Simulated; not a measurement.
# Ge2Au2Y2, a composed functional: a self-consistent calculation at fixed positions

Program: an electronic-structure code (development build), plane waves with its own PAW datasets. The cell is a known structure type with other elements put in, at an estimated volume. It was generated, and needn't be a real material.

## Input

Lengths are in Å, energies in eV and positions fractional. Keys for the starting density, mixing and convergence are left out.

```yaml
crystal:
  lattice:
    - [2.17753, 3.771589, 0.0]
    - [-2.17753, 3.771589, 0.0]
    - [0.0, 0.0, 7.74875]
  atoms:
    - { symbol: Ge, position: [0.3333, 0.3334, 0.2289] }
    - { symbol: Ge, position: [0.6666, 0.6667, 0.7289] }
    - { symbol: Au, position: [0.3333, 0.3334, 0.77] }
    - { symbol: Au, position: [0.6666, 0.6667, 0.27] }
    - { symbol: "Y", position: [0.0, 0.0, 0.0042] }
    - { symbol: "Y", position: [0.0, 0.0, 0.5042] }
kpoints:
  mp_grid: { grid: [5, 5, 3], shift: [0.0, 0.0, 0.5] }
magnetization:
  spin_polarized: false
scf:
  occupations: { method: fermi_dirac }
  lower_state_search: "off"
hamiltonian:
  pseudopotentials: { kind: paw }
  xc: { exchange: r2scan, correlation: pbe }
basis:
  ecutwfc: 500
```

## Result

- Free energy: -42651.8863 eV per cell, -7108.6477 eV per atom (its zero depends on the PAW datasets)
- Energy extrapolated to zero smearing: -42651.8614 eV per cell
- Valence electrons: 88
- k-points at the start of the run: 24
- Spin: not polarised

Electrons near each atom are the smooth valence density's integral over a sphere (radii in Å: Ge 1.40, Au 1.40, Y 1.40). The spheres may overlap, only waves up to 11 Å⁻¹ are summed, and the values aren't ionic charges.

| Atom | Electrons |
|---|---|
| Ge 1 | 13.25 |
| Ge 2 | 13.25 |
| Au 3 | 18.08 |
| Au 4 | 18.08 |
| Y 5 | 8.77 |
| Y 6 | 8.77 |

Long-wave Fourier components of the smooth valence density, as its integral over the cell times exp(-iG·r), in electrons:

| h k l | d, Å | Re | Im |
|---|---|---|---|
| 0 0 2 | 3.874 | -35.2 | 0.49 |
| 0 1 0 | 3.772 | -11.8 | 0.01 |
| 1 0 0 | 3.772 | -11.8 | -0.01 |
| 1 1 0 | 3.772 | -11.8 | 0.00 |
| 0 1 1 | 3.391 | 4.40 | -5.26 |
| 0 1 -1 | 3.391 | -4.40 | -5.26 |
| 1 0 1 | 3.391 | 4.40 | -5.26 |
| 1 0 -1 | 3.391 | -4.40 | -5.26 |
| 1 1 1 | 3.391 | -4.40 | 5.26 |
| 1 1 -1 | 3.391 | 4.40 | 5.26 |
| 0 1 2 | 2.703 | 28.1 | -0.70 |
| 0 1 -2 | 2.703 | 28.1 | 0.69 |
| 1 0 2 | 2.703 | 28.1 | -0.69 |
| 1 0 -2 | 2.703 | 28.1 | 0.70 |

This state isn't known to be the ground state.
